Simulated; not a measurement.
# Pt4Ta4Ge8, PBE: a self-consistent calculation at fixed positions

Program: an electronic-structure code (development build), plane waves with its own PAW datasets. The cell is a known structure type with other elements put in, then strained and with its atoms displaced. It was generated, and needn't be a real material.

## Input

Lengths are in Å, energies in eV and positions fractional. Keys for the starting density, mixing and convergence are left out.

```yaml
crystal:
  lattice:
    - [7.313865, 0.081631, 0.237219]
    - [0.041944, 3.89362, -0.021611]
    - [0.32086, -0.056889, 9.754094]
  atoms:
    - { symbol: Pt, position: [0.01508, 0.228179, 0.611372] }
    - { symbol: Pt, position: [0.495693, 0.712773, 0.128804] }
    - { symbol: Pt, position: [0.492432, 0.240423, 0.881752] }
    - { symbol: Pt, position: [0.003826, 0.751304, 0.379184] }
    - { symbol: Ta, position: [0.140272, 0.269274, 0.124726] }
    - { symbol: Ta, position: [0.368606, 0.752678, 0.633838] }
    - { symbol: Ta, position: [0.630331, 0.257237, 0.359456] }
    - { symbol: Ta, position: [0.867316, 0.75075, 0.8848] }
    - { symbol: Ge, position: [0.196164, 0.250155, 0.842128] }
    - { symbol: Ge, position: [0.32135, 0.744453, 0.335248] }
    - { symbol: Ge, position: [0.663495, 0.286087, 0.653412] }
    - { symbol: Ge, position: [0.814416, 0.766251, 0.160443] }
    - { symbol: Ge, position: [0.238645, 0.202987, 0.402369] }
    - { symbol: Ge, position: [0.252428, 0.742333, 0.901499] }
    - { symbol: Ge, position: [0.73773, 0.234052, 0.088075] }
    - { symbol: Ge, position: [0.767807, 0.757716, 0.588788] }
kpoints:
  mp_grid: { grid: [3, 5, 2], shift: [0.0, 0.5, 0.0] }
magnetization:
  spin_polarized: false
scf:
  occupations: { method: fermi_dirac }
  lower_state_search: "off"
hamiltonian:
  pseudopotentials: { kind: paw }
  xc: pbe
basis:
  ecutwfc: 420
```

## Result

- Free energy: -124167.4796 eV per cell, -7760.4675 eV per atom (its zero depends on the PAW datasets)
- Energy extrapolated to zero smearing: -124167.2973 eV per cell
- Valence electrons: 236
- k-points at the start of the run: 16
- Spin: not polarised

Electrons near each atom are the smooth valence density's integral over a sphere (radii in Å: Pt 1.40, Ta 1.40, Ge 1.40). The spheres may overlap, only waves up to 11 Å⁻¹ are summed, and the values aren't ionic charges.

| Atom | Electrons |
|---|---|
| Pt 1 | 17.02 |
| Pt 2 | 17.17 |
| Pt 3 | 17.20 |
| Pt 4 | 17.13 |
| Ta 5 | 10.89 |
| Ta 6 | 10.91 |
| Ta 7 | 10.91 |
| Ta 8 | 10.89 |
| Ge 9 | 14.13 |
| Ge 10 | 14.15 |
| Ge 11 | 13.69 |
| Ge 12 | 13.84 |
| Ge 13 | 13.89 |
| Ge 14 | 13.90 |
| Ge 15 | 13.75 |
| Ge 16 | 13.60 |

Long-wave Fourier components of the smooth valence density, as its integral over the cell times exp(-iG·r), in electrons:

| h k l | d, Å | Re | Im |
|---|---|---|---|
| 0 0 1 | 9.738 | 0.78 | -2.95 |
| 1 0 0 | 7.301 | -2.40 | -4.58 |
| 1 0 1 | 6.034 | -14.8 | -0.14 |
| 1 0 -1 | 5.666 | -20.3 | 0.84 |
| 0 0 2 | 4.869 | 0.77 | 0.53 |
| 1 0 2 | 4.179 | 58.3 | 5.21 |
| 1 0 -2 | 3.934 | -44.8 | 2.32 |
| 0 1 0 | 3.893 | 1.00 | 0.58 |
| 2 0 0 | 3.650 | -22.4 | -1.55 |
| 0 1 -1 | 3.630 | -27.4 | -0.82 |
| 0 1 1 | 3.599 | 19.9 | -1.21 |
| 2 0 1 | 3.494 | -1.52 | 3.47 |
| 1 1 0 | 3.467 | 3.21 | 1.87 |
| 1 -1 0 | 3.403 | 7.62 | -4.62 |

This state isn't known to be the ground state.
